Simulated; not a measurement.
# RhV, a composed functional: a self-consistent calculation at fixed positions

Program: an electronic-structure code (development build), plane waves with its own PAW datasets. The cell is a known structure type with other elements put in, at an estimated volume. It was generated, and needn't be a real material.

## Input

Lengths are in Å, energies in eV and positions fractional. Keys for the starting density, mixing and convergence are left out.

```yaml
crystal:
  lattice:
    - [2.811925, 0.0, 0.0]
    - [0.0, 2.811925, 0.0]
    - [0.0, 0.0, 3.312785]
  atoms:
    - { symbol: Rh, position: [0.0, 0.0, 0.0] }
    - { symbol: V, position: [0.5, 0.5, 0.5] }
kpoints:
  mp_grid: { grid: [4, 4, 3], shift: [0, 0, 0] }
magnetization:
  spin_polarized: false
scf:
  occupations: { method: cold, width: 0.0557 }
hamiltonian:
  pseudopotentials: { kind: paw }
  xc: { exchange: pbe, correlation: pbe, exx: { coeff: 0.054 } }
basis:
  ecutwfc: 420
```

## Result

The hybrid ran on the mesh above. Its free energy and density were then corrected to a 6×6×5 mesh, by adding the change that a PBE run showed between the two meshes.

- Free energy: -9315.8005 eV per cell, -4657.9003 eV per atom (its zero depends on the PAW datasets)
- Valence electrons: 30
- k-points at the start of the run: 12
- Spin: not polarised

Electrons near each atom are the smooth valence density's integral over a sphere (radii in Å: Rh 1.40, V 1.40). The spheres may overlap, only waves up to 11 Å⁻¹ are summed, and the values aren't ionic charges.

| Atom | Electrons |
|---|---|
| Rh 1 | 16.62 |
| V 2 | 12.56 |

Long-wave Fourier components of the smooth valence density, as its integral over the cell times exp(-iG·r), in electrons:

| h k l | d, Å | Re | Im |
|---|---|---|---|
| 0 0 1 | 3.313 | 2.61 | 0.00 |
| 0 1 0 | 2.812 | 2.20 | 0.00 |
| 1 0 0 | 2.812 | 2.20 | 0.00 |
| 0 1 1 | 2.144 | 13.4 | 0.00 |
| 0 1 -1 | 2.144 | 13.4 | 0.00 |
| 1 0 1 | 2.144 | 13.4 | 0.00 |
| 1 0 -1 | 2.144 | 13.4 | 0.00 |
| 1 1 0 | 1.988 | 12.2 | 0.00 |
| 1 -1 0 | 1.988 | 12.2 | 0.00 |
| 1 1 1 | 1.705 | 0.42 | 0.00 |
| 1 1 -1 | 1.705 | 0.42 | 0.00 |
| 1 -1 1 | 1.705 | 0.42 | 0.00 |
| 1 -1 -1 | 1.705 | 0.42 | 0.00 |
| 0 0 2 | 1.656 | 9.07 | 0.00 |

This state isn't known to be the ground state.
